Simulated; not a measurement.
# Cu6As8, PBE: a self-consistent calculation at fixed positions

Program: an electronic-structure code (development build), plane waves with its own PAW datasets. The cell is a slab in vacuum. It was generated, and needn't be a real material.

## Input

Lengths are in Å, energies in eV and positions fractional. Keys for the starting density, mixing and convergence are left out.

```yaml
crystal:
  lattice:
    - [3.556361, 0.0, 0.0]
    - [-0.425379, -13.282089, 0.0]
    - [0.0, 0.0, 15.828595]
  atoms:
    - { symbol: Cu, position: [0.013558, 0.044126, 0.306483] }
    - { symbol: Cu, position: [0.549692, 0.539124, 0.193663] }
    - { symbol: As, position: [0.510289, 0.042864, 0.203704] }
    - { symbol: As, position: [0.004454, 0.554814, 0.29478] }
    - { symbol: As, position: [0.042979, 0.162345, 0.043051] }
    - { symbol: As, position: [0.046148, 0.929054, 0.04111] }
    - { symbol: As, position: [0.512982, 0.784481, 0.332673] }
    - { symbol: As, position: [0.49772, 0.303237, 0.333122] }
    - { symbol: As, position: [0.044759, 0.802031, 0.163353] }
    - { symbol: As, position: [0.04919, 0.282846, 0.163819] }
    - { symbol: Cu, position: [0.990374, 0.888326, 0.381685] }
    - { symbol: Cu, position: [0.985686, 0.1997, 0.388051] }
    - { symbol: Cu, position: [0.50799, 0.700205, 0.108857] }
    - { symbol: Cu, position: [0.491442, 0.387839, 0.118349] }
kpoints:
  mp_grid: { grid: [5, 2, 1], shift: [0.0, 0.0, 0.0] }
magnetization:
  spin_polarized: false
scf:
  occupations: { method: fermi_dirac }
  lower_state_search: "off"
hamiltonian:
  pseudopotentials: { kind: paw }
  xc: pbe
basis:
  ecutwfc: 420
```

## Result

- Free energy: -78588.2026 eV per cell, -5613.4430 eV per atom (its zero depends on the PAW datasets)
- Energy extrapolated to zero smearing: -78588.0399 eV per cell
- Valence electrons: 234
- k-points at the start of the run: 6
- Spin: not polarised

Electrons near each atom are the smooth valence density's integral over a sphere (radii in Å: Cu 1.40, As 1.40). The spheres may overlap, only waves up to 11 Å⁻¹ are summed, and the values aren't ionic charges.

| Atom | Electrons |
|---|---|
| Cu 1 | 18.48 |
| Cu 2 | 18.52 |
| As 3 | 13.69 |
| As 4 | 13.73 |
| As 5 | 13.63 |
| As 6 | 13.60 |
| As 7 | 13.76 |
| As 8 | 13.72 |
| As 9 | 13.87 |
| As 10 | 13.99 |
| Cu 11 | 18.41 |
| Cu 12 | 18.34 |
| Cu 13 | 18.36 |
| Cu 14 | 18.49 |

Long-wave Fourier components of the smooth valence density, as its integral over the cell times exp(-iG·r), in electrons:

| h k l | d, Å | Re | Im |
|---|---|---|---|
| 0 0 1 | 15.829 | 29.3 | -171 |
| 0 1 0 | 13.282 | 21.1 | -5.69 |
| 0 1 1 | 10.175 | -14.1 | -1.53 |
| 0 1 -1 | 10.175 | -11.1 | 9.65 |
| 0 0 2 | 7.914 | -44.5 | -14.7 |
| 0 1 2 | 6.799 | 24.8 | 29.2 |
| 0 1 -2 | 6.799 | 8.49 | -38.6 |
| 0 2 0 | 6.641 | -13.8 | 7.11 |
| 0 2 1 | 6.124 | 4.14 | 2.75 |
| 0 2 -1 | 6.124 | -0.09 | -4.13 |
| 0 0 3 | 5.276 | 18.8 | -43.2 |
| 0 2 2 | 5.087 | -21.0 | 9.33 |
| 0 2 -2 | 5.087 | -22.0 | 12.0 |
| 0 1 3 | 4.904 | 37.4 | -19.9 |

This state isn't known to be the ground state.
